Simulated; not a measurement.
# NaO2Cu, a composed functional: a self-consistent calculation at fixed positions

Program: an electronic-structure code (development build), plane waves with its own PAW datasets. The cell is strained, with displaced atoms. It was generated, and needn't be a real material.

## Input

Lengths are in Å, energies in eV and positions fractional. Keys for the starting density, mixing and convergence are left out.

```yaml
crystal:
  lattice:
    - [-0.004105, 2.763589, -0.002374]
    - [3.177854, -1.38654, -0.000794]
    - [-0.052564, 1.386406, -5.267591]
  atoms:
    - { symbol: Na, position: [0.552284, 0.470284, 0.483796] }
    - { symbol: O, position: [0.347717, 0.870194, 0.201219] }
    - { symbol: O, position: [0.64512, 0.094365, 0.787117] }
    - { symbol: Cu, position: [0.995134, 0.071783, 0.035071], spin: 1.0 }
kpoints:
  mp_grid: { grid: [4, 3, 2], shift: [0, 0, 0] }
magnetization:
  spin_polarized: true
scf:
  occupations: { method: fermi_dirac }
hamiltonian:
  pseudopotentials: { kind: paw }
  xc:
    exchange: pbe
    correlation: pbe
    exx: { coeff: 0.183, omega: 0.103 }
basis:
  ecutwfc: 420
```

## Result

The hybrid ran on the mesh above. Its free energy and density were then corrected to a 7×6×4 mesh, by adding the change that a PBE run showed between the two meshes.

- Free energy: -9243.3405 eV per cell, -2310.8351 eV per atom (its zero depends on the PAW datasets)
- Valence electrons: 40
- k-points at the start of the run: 14
- Spin: collinear, with every site's spin moment under 0.01 μB

Electrons near each atom are the smooth valence density's integral over a sphere (radii in Å: Na 1.40, O 0.95, Cu 1.40). The spheres may overlap, only waves up to 11 Å⁻¹ are summed, and the values aren't ionic charges.

| Atom | Electrons |
|---|---|
| Na 1 | 8.42 |
| O 2 | 5.80 |
| O 3 | 5.61 |
| Cu 4 | 19.99 |

Long-wave Fourier components of the smooth valence density, as its integral over the cell times exp(-iG·r), in electrons:

| h k l | d, Å | Re | Im |
|---|---|---|---|
| 0 0 1 | 5.266 | 11.7 | -4.37 |
| 0 1 0 | 3.176 | 13.6 | -6.84 |
| 0 1 -1 | 2.730 | 16.2 | -2.78 |
| 0 1 1 | 2.709 | 23.6 | -5.71 |
| 0 0 2 | 2.633 | 11.3 | -5.00 |
| 1 -1 1 | 2.469 | 3.34 | 6.07 |
| 1 -1 0 | 2.463 | 9.37 | 3.70 |
| 1 0 0 | 2.462 | 2.70 | 2.22 |
| 1 0 1 | 2.460 | 11.6 | -4.24 |
| 1 -1 2 | 2.061 | 21.4 | -1.27 |
| 1 0 -1 | 2.055 | 20.1 | 0.53 |
| 1 0 2 | 2.051 | 5.86 | -3.89 |
| 1 -1 -1 | 2.051 | 4.17 | 10.6 |
| 0 1 -2 | 2.036 | 0.10 | -0.27 |

This state isn't known to be the ground state.
